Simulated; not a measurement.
# ZrSe2, a composed functional: a self-consistent calculation at fixed positions

Program: an electronic-structure code (development build), plane waves with its own PAW datasets. The cell is strained, with displaced atoms. It was generated, and needn't be a real material.

## Input

Lengths are in Å, energies in eV and positions fractional. Keys for the starting density, mixing and convergence are left out.

```yaml
crystal:
  lattice:
    - [1.921997, 3.278929, 0.002262]
    - [-1.958259, 3.299865, -0.029919]
    - [0.052465, -0.026032, 6.240701]
  atoms:
    - { symbol: Zr, position: [0.016981, 0.009419, 0.992456] }
    - { symbol: Se, position: [0.320754, 0.318976, 0.245313] }
    - { symbol: Se, position: [0.68887, 0.671276, 0.745589] }
kpoints:
  mp_grid: { grid: [5, 5, 3], shift: [0.5, 0.0, 0.5] }
magnetization:
  spin_polarized: false
scf:
  occupations: { method: fermi_dirac }
  lower_state_search: "off"
hamiltonian:
  pseudopotentials: { kind: paw }
  xc: { exchange: r2scan, correlation: pbe }
basis:
  ecutwfc: 500
```

## Result

- Free energy: -15154.6300 eV per cell, -5051.5433 eV per atom (its zero depends on the PAW datasets)
- Energy extrapolated to zero smearing: -15154.6298 eV per cell
- Valence electrons: 44
- k-points at the start of the run: 38
- Spin: not polarised

Electrons near each atom are the smooth valence density's integral over a sphere (radii in Å: Zr 1.40, Se 1.40). The spheres may overlap, only waves up to 11 Å⁻¹ are summed, and the values aren't ionic charges.

| Atom | Electrons |
|---|---|
| Zr 1 | 9.85 |
| Se 2 | 15.16 |
| Se 3 | 15.17 |

Long-wave Fourier components of the smooth valence density, as its integral over the cell times exp(-iG·r), in electrons:

| h k l | d, Å | Re | Im |
|---|---|---|---|
| 0 0 1 | 6.240 | 9.73 | 0.46 |
| 0 1 0 | 3.358 | -3.96 | -0.72 |
| 1 0 0 | 3.326 | -2.95 | -0.41 |
| 1 1 0 | 3.289 | -8.49 | -1.08 |
| 0 0 2 | 3.120 | -16.3 | -0.70 |
| 0 1 -1 | 2.980 | 25.2 | -0.57 |
| 1 0 1 | 2.947 | -14.1 | -0.32 |
| 0 1 1 | 2.934 | -13.6 | -1.22 |
| 1 0 -1 | 2.923 | 25.2 | -2.01 |
| 1 1 -1 | 2.920 | -11.1 | -0.75 |
| 1 1 1 | 2.900 | 21.8 | -0.18 |
| 0 1 -2 | 2.307 | 12.2 | -0.84 |
| 1 0 2 | 2.287 | 11.0 | 0.13 |
| 1 1 -2 | 2.273 | 14.9 | -1.68 |

This state isn't known to be the ground state.
